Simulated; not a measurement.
# V2F6, LDA +U: a self-consistent calculation at fixed positions

Program: an electronic-structure code (development build), plane waves with its own PAW datasets. The cell is a known structure type with other elements put in, at an estimated volume. It was generated, and needn't be a real material.

## Input

Lengths are in Å, energies in eV and positions fractional. Keys for the starting density, mixing and convergence are left out.

```yaml
crystal:
  lattice:
    - [5.06766056, 0.0, 0.0]
    - [-2.53383028, 4.38872428, 0.0]
    - [-2.53383028, 1.46290843, 4.51763664]
  symmetry: { detect: false, time_reversal: true }
  atoms:
    - { symbol: V, position: [0.0, 0.0, 0.0], spin: 2.0 }
    - { symbol: V, position: [0.5, 0.5, 0.5], spin: 2.0 }
    - { symbol: F, position: [0.1305, 0.25, 0.25] }
    - { symbol: F, position: [0.75, 0.6305, 0.25] }
    - { symbol: F, position: [0.3695, 0.8695, 0.25] }
    - { symbol: F, position: [0.8695, 0.75, 0.75] }
    - { symbol: F, position: [0.25, 0.3695, 0.75] }
    - { symbol: F, position: [0.6305, 0.1305, 0.75] }
kpoints:
  mp_grid: { grid: [4, 4, 4], shift: [0.0, 0.0, 0.0] }
magnetization:
  spin_polarized: true
scf:
  occupations: { method: methfessel_paxton, width: 0.041 }
  lower_state_search: standard
hamiltonian:
  pseudopotentials: { kind: paw }
  xc: lda
  hubbard:
    projectors: all-electron-ortho-atomic
    sites: [{ species: V, l: d, u_eff: 2.38 }, { species: F, l: p, u_eff: 0.0 }]
    v: [{ species: [V, F], l: [d, p], v: 0.85, r_cut: 2.334 }]
basis:
  ecutwfc: 420
```

## Result

- Free energy: -10487.5986 eV per cell, -1310.9498 eV per atom (its zero depends on the PAW datasets)
- Energy extrapolated to zero smearing: -10487.5986 eV per cell
- Valence electrons: 68
- k-points at the start of the run: 36
- Spin: collinear
- Total spin moment of the cell: about 4.0 μB

Electrons near each atom are the smooth valence density's integral over a sphere (radii in Å: V 1.40, F 0.96). The spheres may overlap, only waves up to 11 Å⁻¹ are summed, and the values aren't ionic charges. The spin moments are the program's own, from other spheres that don't overlap.

| Atom | Electrons | Spin moment, μB |
|---|---|---|
| V 1 | 12.87 | 1.52 |
| V 2 | 12.87 | 1.52 |
| F 3 | 6.72 | 0.01 |
| F 4 | 6.72 | 0.01 |
| F 5 | 6.72 | 0.01 |
| F 6 | 6.72 | 0.01 |
| F 7 | 6.72 | 0.01 |
| F 8 | 6.72 | 0.01 |

Long-wave Fourier components of the smooth valence density, as its integral over the cell times exp(-iG·r), in electrons:

| h k l | d, Å | Re | Im |
|---|---|---|---|
| 0 1 0 | 4.175 | 0.02 | 0.00 |
| 1 0 0 | 4.175 | -0.02 | 0.00 |
| 0 1 1 | 3.684 | 23.9 | 0.00 |
| 1 0 -1 | 3.684 | 23.9 | 0.00 |
| 1 -1 0 | 3.684 | 23.9 | 0.00 |
| 0 1 -1 | 2.682 | 10.5 | 0.00 |
| 1 0 1 | 2.682 | 10.5 | 0.00 |
| 1 -1 -2 | 2.682 | 10.5 | 0.00 |
| 1 1 0 | 2.534 | 0.71 | 0.00 |
| 1 -2 -1 | 2.534 | 0.73 | 0.00 |
| 2 -1 -1 | 2.534 | 0.73 | 0.00 |
| 0 1 2 | 2.306 | 0.03 | 0.00 |
| 1 0 -2 | 2.306 | -0.03 | 0.00 |
| 0 0 2 | 2.259 | -13.6 | 0.00 |

This state isn't known to be the ground state.
